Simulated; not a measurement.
# Eu4Co8P8, PBE: a self-consistent calculation at fixed positions

Program: an electronic-structure code (development build), plane waves with its own PAW datasets. The cell is a slab in vacuum. It was generated, and needn't be a real material.

## Input

Lengths are in Å, energies in eV and positions fractional. Keys for the starting density, mixing and convergence are left out.

```yaml
crystal:
  lattice:
    - [6.07242, 0.0, 0.0]
    - [-1.388833, 3.795209, 0.0]
    - [0.0, 0.0, 23.578499]
  atoms:
    - { symbol: Eu, position: [0.086422, 0.937282, 0.082765] }
    - { symbol: Eu, position: [0.308398, 0.072585, 0.233608] }
    - { symbol: Eu, position: [0.565435, 0.128571, 0.404673] }
    - { symbol: Eu, position: [0.7191, 0.260853, 0.558404] }
    - { symbol: Co, position: [0.582489, 0.294593, 0.120556] }
    - { symbol: Co, position: [0.826012, 0.341698, 0.275155] }
    - { symbol: Co, position: [0.072654, 0.427804, 0.439547] }
    - { symbol: Co, position: [0.272891, 0.444804, 0.584779] }
    - { symbol: Co, position: [0.526321, 0.822088, 0.049763] }
    - { symbol: Co, position: [0.77555, 0.799945, 0.183126] }
    - { symbol: Co, position: [0.985035, 0.845896, 0.365189] }
    - { symbol: Co, position: [0.175465, 0.904469, 0.509138] }
    - { symbol: P, position: [0.473203, 0.628802, 0.140327] }
    - { symbol: P, position: [0.670683, 0.71861, 0.288942] }
    - { symbol: P, position: [0.879802, 0.782905, 0.450309] }
    - { symbol: P, position: [0.09301, 0.875921, 0.607102] }
    - { symbol: P, position: [0.755902, 0.334886, 0.023893] }
    - { symbol: P, position: [0.93687, 0.375247, 0.174153] }
    - { symbol: P, position: [0.213613, 0.474343, 0.341026] }
    - { symbol: P, position: [0.379256, 0.585597, 0.500586] }
kpoints:
  mp_grid: { grid: [3, 5, 1], shift: [0.5, 0.0, 0.0] }
magnetization:
  spin_polarized: false
scf:
  occupations: { method: fermi_dirac }
  lower_state_search: "off"
hamiltonian:
  pseudopotentials: { kind: paw }
  xc: pbe
basis:
  ecutwfc: 420
```

## Result

- Free energy: -82103.0269 eV per cell, -4105.1513 eV per atom (its zero depends on the PAW datasets)
- Energy extrapolated to zero smearing: -82101.1192 eV per cell
- Valence electrons: 244
- k-points at the start of the run: 8
- Spin: not polarised

Electrons near each atom are the smooth valence density's integral over a sphere (radii in Å: Eu 1.40, Co 1.39, P 1.39). The spheres may overlap, only waves up to 11 Å⁻¹ are summed, and the values aren't ionic charges.

| Atom | Electrons |
|---|---|
| Eu 1 | 14.71 |
| Eu 2 | 14.69 |
| Eu 3 | 14.72 |
| Eu 4 | 14.67 |
| Co 5 | 17.52 |
| Co 6 | 16.79 |
| Co 7 | 17.02 |
| Co 8 | 16.85 |
| Co 9 | 16.70 |
| Co 10 | 17.31 |
| Co 11 | 16.81 |
| Co 12 | 17.15 |
| P 13 | 6.32 |
| P 14 | 4.74 |
| P 15 | 5.16 |
| P 16 | 4.49 |
| P 17 | 4.43 |
| P 18 | 4.76 |
| P 19 | 4.41 |
| P 20 | 5.11 |

Long-wave Fourier components of the smooth valence density, as its integral over the cell times exp(-iG·r), in electrons:

| h k l | d, Å | Re | Im |
|---|---|---|---|
| 0 0 1 | 23.578 | -46.0 | -103 |
| 0 0 2 | 11.789 | 36.6 | -40.2 |
| 0 0 3 | 7.859 | -27.9 | -13.3 |
| 0 0 4 | 5.895 | -10.5 | -27.6 |
| 1 0 0 | 5.703 | 8.53 | 5.96 |
| 1 0 1 | 5.543 | -6.61 | 20.9 |
| 1 0 -1 | 5.543 | -58.6 | 31.9 |
| 1 0 2 | 5.134 | -3.43 | 3.35 |
| 1 0 -2 | 5.134 | -2.47 | -53.4 |
| 0 0 5 | 4.716 | 11.9 | -4.48 |
| 1 0 3 | 4.616 | 5.99 | 7.47 |
| 1 0 -3 | 4.616 | -1.38 | 3.38 |
| 1 0 4 | 4.098 | -3.04 | 2.06 |
| 1 0 -4 | 4.098 | 9.13 | -17.7 |

This state isn't known to be the ground state.
